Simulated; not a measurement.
# PbHgSc3, r2SCANh: a self-consistent calculation at fixed positions

Program: an electronic-structure code (development build), plane waves with its own PAW datasets. The cell is a known structure type with other elements put in, then strained and with its atoms displaced. It was generated, and needn't be a real material.

## Input

Lengths are in Å, energies in eV and positions fractional. Keys for the starting density, mixing and convergence are left out.

```yaml
crystal:
  lattice:
    - [4.899902, -0.076253, 0.057397]
    - [-0.076253, 4.927111, -0.044928]
    - [0.057397, -0.044928, 4.807501]
  atoms:
    - { symbol: Pb, position: [0.503552, 0.502599, 0.49919] }
    - { symbol: Hg, position: [0.008983, 0.990188, 0.000661] }
    - { symbol: Sc, position: [0.000337, 0.508134, 0.494169] }
    - { symbol: Sc, position: [0.514122, 0.986178, 0.495835] }
    - { symbol: Sc, position: [0.497879, 0.50236, 0.006336] }
kpoints:
  mp_grid: { grid: [2, 2, 3], shift: [0, 0, 0] }
magnetization:
  spin_polarized: false
scf:
  occupations: { method: fermi_dirac }
hamiltonian:
  pseudopotentials: { kind: paw }
  xc: r2scanh
basis:
  ecutwfc: 500
```

## Result

The hybrid ran on the mesh above. Its free energy and density were then corrected to a 4×4×4 mesh, by adding the change that an r2SCAN run showed between the two meshes.

- Free energy: -32163.1994 eV per cell, -6432.6399 eV per atom (its zero depends on the PAW datasets)
- Valence electrons: 67
- k-points at the start of the run: 8
- Spin: not polarised

Electrons near each atom are the smooth valence density's integral over a sphere (radii in Å: Pb 1.40, Hg 1.40, Sc 1.40). The spheres may overlap, only waves up to 11 Å⁻¹ are summed, and the values aren't ionic charges.

| Atom | Electrons |
|---|---|
| Pb 1 | 13.19 |
| Hg 2 | 18.54 |
| Sc 3 | 9.71 |
| Sc 4 | 9.71 |
| Sc 5 | 9.80 |

Long-wave Fourier components of the smooth valence density, as its integral over the cell times exp(-iG·r), in electrons:

| h k l | d, Å | Re | Im |
|---|---|---|---|
| 0 1 0 | 4.925 | -2.88 | 2.54 |
| 1 0 0 | 4.897 | -2.80 | -0.06 |
| 0 0 1 | 4.806 | -2.73 | -1.01 |
| 1 -1 0 | 3.527 | 15.9 | -0.62 |
| 0 1 -1 | 3.471 | 15.7 | -0.51 |
| 1 0 1 | 3.471 | 15.7 | -1.48 |
| 1 1 0 | 3.420 | 15.6 | 0.08 |
| 0 1 1 | 3.409 | 15.5 | 0.19 |
| 1 0 -1 | 3.391 | 15.4 | -1.85 |
| 1 -1 1 | 2.884 | 22.8 | -1.92 |
| 1 -1 -1 | 2.804 | 22.2 | -1.96 |
| 1 1 1 | 2.792 | 22.3 | 0.05 |
| 1 1 -1 | 2.782 | 22.2 | -0.04 |
| 0 2 0 | 2.462 | 31.5 | 1.22 |

This state isn't known to be the ground state.
